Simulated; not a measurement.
# SrSn2Ag2, a composed functional: a self-consistent calculation at fixed positions

Program: an electronic-structure code (development build), plane waves with its own PAW datasets. The cell is strained, with displaced atoms. It was generated, and needn't be a real material.

## Input

Lengths are in Å, energies in eV and positions fractional. Keys for the starting density, mixing and convergence are left out.

```yaml
crystal:
  lattice:
    - [-0.283675, 4.375631, -0.076836]
    - [4.575235, -0.283675, -0.071016]
    - [2.234967, 2.142475, -6.049934]
  atoms:
    - { symbol: Sr, position: [0.959071, 0.96049, 0.96767] }
    - { symbol: Sn, position: [0.354622, 0.403522, 0.236016] }
    - { symbol: Sn, position: [0.626591, 0.603625, 0.764569] }
    - { symbol: Ag, position: [0.77468, 0.192864, 0.504788] }
    - { symbol: Ag, position: [0.279005, 0.770935, 0.506433] }
kpoints:
  mp_grid: { grid: [3, 3, 2], shift: [0, 0, 0] }
magnetization:
  spin_polarized: false
scf:
  occupations: { method: cold, width: 0.0109 }
hamiltonian:
  pseudopotentials: { kind: paw }
  xc: { preset: r2scan0, exx: 0.21 }
basis:
  ecutwfc: 500
```

## Result

The hybrid ran on the mesh above. Its free energy and density were then corrected to a 5×4×3 mesh, by adding the change that an r2SCAN run showed between the two meshes.

- Free energy: -30839.5117 eV per cell, -6167.9023 eV per atom (its zero depends on the PAW datasets)
- Valence electrons: 76
- k-points at the start of the run: 10
- Spin: not polarised

Electrons near each atom are the smooth valence density's integral over a sphere (radii in Å: Sr 1.40, Sn 1.40, Ag 1.40). The spheres may overlap, only waves up to 11 Å⁻¹ are summed, and the values aren't ionic charges.

| Atom | Electrons |
|---|---|
| Sr 1 | 8.08 |
| Sn 2 | 12.42 |
| Sn 3 | 12.48 |
| Ag 4 | 18.31 |
| Ag 5 | 18.23 |

Long-wave Fourier components of the smooth valence density, as its integral over the cell times exp(-iG·r), in electrons:

| h k l | d, Å | Re | Im |
|---|---|---|---|
| 0 0 1 | 5.971 | -24.2 | 2.79 |
| 0 1 1 | 4.297 | -15.6 | 2.56 |
| 0 1 0 | 4.201 | -3.23 | 2.80 |
| 1 0 1 | 4.134 | -10.4 | 1.75 |
| 1 0 0 | 4.038 | -7.74 | 0.88 |
| 1 -1 0 | 3.363 | -2.92 | 8.89 |
| 0 1 2 | 3.046 | 21.6 | 2.84 |
| 1 0 2 | 2.991 | 11.3 | 3.43 |
| 0 0 2 | 2.985 | 13.2 | 0.11 |
| 1 1 1 | 2.959 | -4.66 | 5.62 |
| 0 1 -1 | 2.946 | 6.80 | -0.85 |
| 1 -1 1 | 2.934 | 32.4 | -6.26 |
| 1 -1 -1 | 2.926 | 25.6 | -6.97 |
| 1 0 -1 | 2.884 | 15.4 | 0.90 |

This state isn't known to be the ground state.
